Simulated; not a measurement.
# InSiTe3, a composed functional: a self-consistent calculation at fixed positions

Program: an electronic-structure code (development build), plane waves with its own PAW datasets. The cell is strained, with displaced atoms. It was generated, and needn't be a real material.

## Input

Lengths are in Å, energies in eV and positions fractional. Keys for the starting density, mixing and convergence are left out.

```yaml
crystal:
  lattice:
    - [3.484995, 5.998492, -0.019226]
    - [-3.429641, 5.966533, -0.111755]
    - [0.093305, -0.076256, 6.893885]
  atoms:
    - { symbol: In, position: [0.332755, 0.330689, 0.500188] }
    - { symbol: Si, position: [0.005333, 0.99705, 0.336045] }
    - { symbol: Te, position: [0.997625, 0.664454, 0.239161] }
    - { symbol: Te, position: [0.349102, 0.995948, 0.2349] }
    - { symbol: Te, position: [0.6592, 0.3451, 0.236327] }
kpoints:
  mp_grid: { grid: [3, 3, 3], shift: [0.5, 0.5, 0.0] }
magnetization:
  spin_polarized: false
scf:
  occupations: { method: fermi_dirac }
  lower_state_search: "off"
hamiltonian:
  pseudopotentials: { kind: paw }
  xc: { exchange: { pbe: 0.75, b88: 0.25 }, correlation: lyp }
basis:
  ecutwfc: 420
```

## Result

- Free energy: -27179.5988 eV per cell, -5435.9198 eV per atom (its zero depends on the PAW datasets)
- Energy extrapolated to zero smearing: -27179.5255 eV per cell
- Valence electrons: 65
- k-points at the start of the run: 14
- Spin: not polarised

Electrons near each atom are the smooth valence density's integral over a sphere (radii in Å: In 1.40, Si 1.40, Te 1.40). The spheres may overlap, only waves up to 11 Å⁻¹ are summed, and the values aren't ionic charges.

| Atom | Electrons |
|---|---|
| In 1 | 11.38 |
| Si 2 | 3.34 |
| Te 3 | 14.14 |
| Te 4 | 14.11 |
| Te 5 | 14.08 |

Long-wave Fourier components of the smooth valence density, as the integral over the cell of the density times exp(-iG·r), in electrons:

| h k l | d, Å | Re | Im |
|---|---|---|---|
| 0 0 1 | 6.891 | -9.44 | -45.1 |
| 1 0 0 | 6.010 | -4.38 | -9.01 |
| 1 1 0 | 5.981 | -4.09 | 9.32 |
| 0 1 0 | 5.960 | -3.59 | -8.74 |
| 0 1 -1 | 4.587 | 3.12 | 9.50 |
| 1 1 -1 | 4.567 | 4.09 | -7.86 |
| 1 0 1 | 4.558 | 3.97 | 8.12 |
| 1 0 -1 | 4.502 | 2.91 | 8.92 |
| 1 1 1 | 4.468 | 3.94 | -9.45 |
| 0 1 1 | 4.433 | 4.65 | 7.41 |
| 2 1 0 | 3.469 | -4.78 | 28.0 |
| 1 -1 0 | 3.456 | -5.79 | -27.4 |
| 0 0 2 | 3.445 | -23.3 | -3.77 |
| 1 2 0 | 3.440 | -6.78 | -26.3 |

This state isn't known to be the ground state.
